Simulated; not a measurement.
# O6Ti2Ni2, r2SCAN: a self-consistent calculation at fixed positions

Program: an electronic-structure code (development build), plane waves with its own PAW datasets. The cell is a slab in vacuum. It was generated, and needn't be a real material.

## Input

Lengths are in Å, energies in eV and positions fractional. Keys for the starting density, mixing and convergence are left out.

```yaml
crystal:
  lattice:
    - [5.012753, 0.0, 0.0]
    - [-2.520393, -4.351377, 0.0]
    - [0.0, 0.0, 15.237233]
  atoms:
    - { symbol: O, position: [0.953416, 0.375288, 0.145386] }
    - { symbol: O, position: [0.191959, 0.045355, 0.144557] }
    - { symbol: O, position: [0.651507, 0.804763, 0.131591] }
    - { symbol: O, position: [0.283676, 0.421372, 0.038431] }
    - { symbol: O, position: [0.989066, 0.74042, 0.039804] }
    - { symbol: O, position: [0.598807, 0.044366, 0.034841] }
    - { symbol: Ti, position: [0.964477, 0.070871, 0.064498] }
    - { symbol: Ti, position: [0.28374, 0.752076, 0.116579] }
    - { symbol: Ni, position: [0.93297, 0.077215, 0.260444] }
    - { symbol: Ni, position: [0.577508, 0.404759, 0.231303] }
kpoints:
  mp_grid: { grid: [4, 4, 1], shift: [0.5, 0.0, 0.0] }
magnetization:
  spin_polarized: false
scf:
  occupations: { method: fermi_dirac, width: 0.0561 }
  lower_state_search: "off"
hamiltonian:
  pseudopotentials: { kind: paw }
  xc: r2scan
basis:
  ecutwfc: 500
```

## Result

- Free energy: -20102.0635 eV per cell, -2010.2063 eV per atom (its zero depends on the PAW datasets)
- Energy extrapolated to zero smearing: -20102.0064 eV per cell
- Valence electrons: 96
- k-points at the start of the run: 8
- Spin: not polarised

Electrons near each atom are the smooth valence density's integral over a sphere (radii in Å: O 0.95, Ti 1.40, Ni 1.38). The spheres may overlap, only waves up to 11 Å⁻¹ are summed, and the values aren't ionic charges.

| Atom | Electrons |
|---|---|
| O 1 | 5.68 |
| O 2 | 5.87 |
| O 3 | 5.82 |
| O 4 | 5.69 |
| O 5 | 5.73 |
| O 6 | 5.62 |
| Ti 7 | 14.02 |
| Ti 8 | 13.04 |
| Ni 9 | 16.97 |
| Ni 10 | 16.91 |

Long-wave Fourier components of the smooth valence density, as the integral over the cell of the density times exp(-iG·r), in electrons:

| h k l | d, Å | Re | Im |
|---|---|---|---|
| 0 0 1 | 15.237 | 49.1 | -65.5 |
| 0 0 2 | 7.619 | -12.7 | -45.1 |
| 0 0 3 | 5.079 | -6.59 | -4.39 |
| 0 1 0 | 4.351 | 12.2 | -9.76 |
| 1 -1 0 | 4.350 | 15.0 | 8.87 |
| 1 0 0 | 4.338 | 11.0 | 5.86 |
| 0 1 1 | 4.184 | -4.32 | -2.44 |
| 0 1 -1 | 4.184 | 18.5 | 10.3 |
| 1 -1 1 | 4.183 | 3.58 | -8.05 |
| 1 -1 -1 | 4.183 | -3.91 | 20.5 |
| 1 0 1 | 4.172 | 14.3 | -11.0 |
| 1 0 -1 | 4.172 | -2.35 | 0.97 |
| 0 0 4 | 3.809 | 14.1 | -13.9 |
| 0 1 2 | 3.779 | 9.02 | 11.5 |

This state isn't known to be the ground state. Spin polarisation was switched off, and a magnetic state may lie much lower.
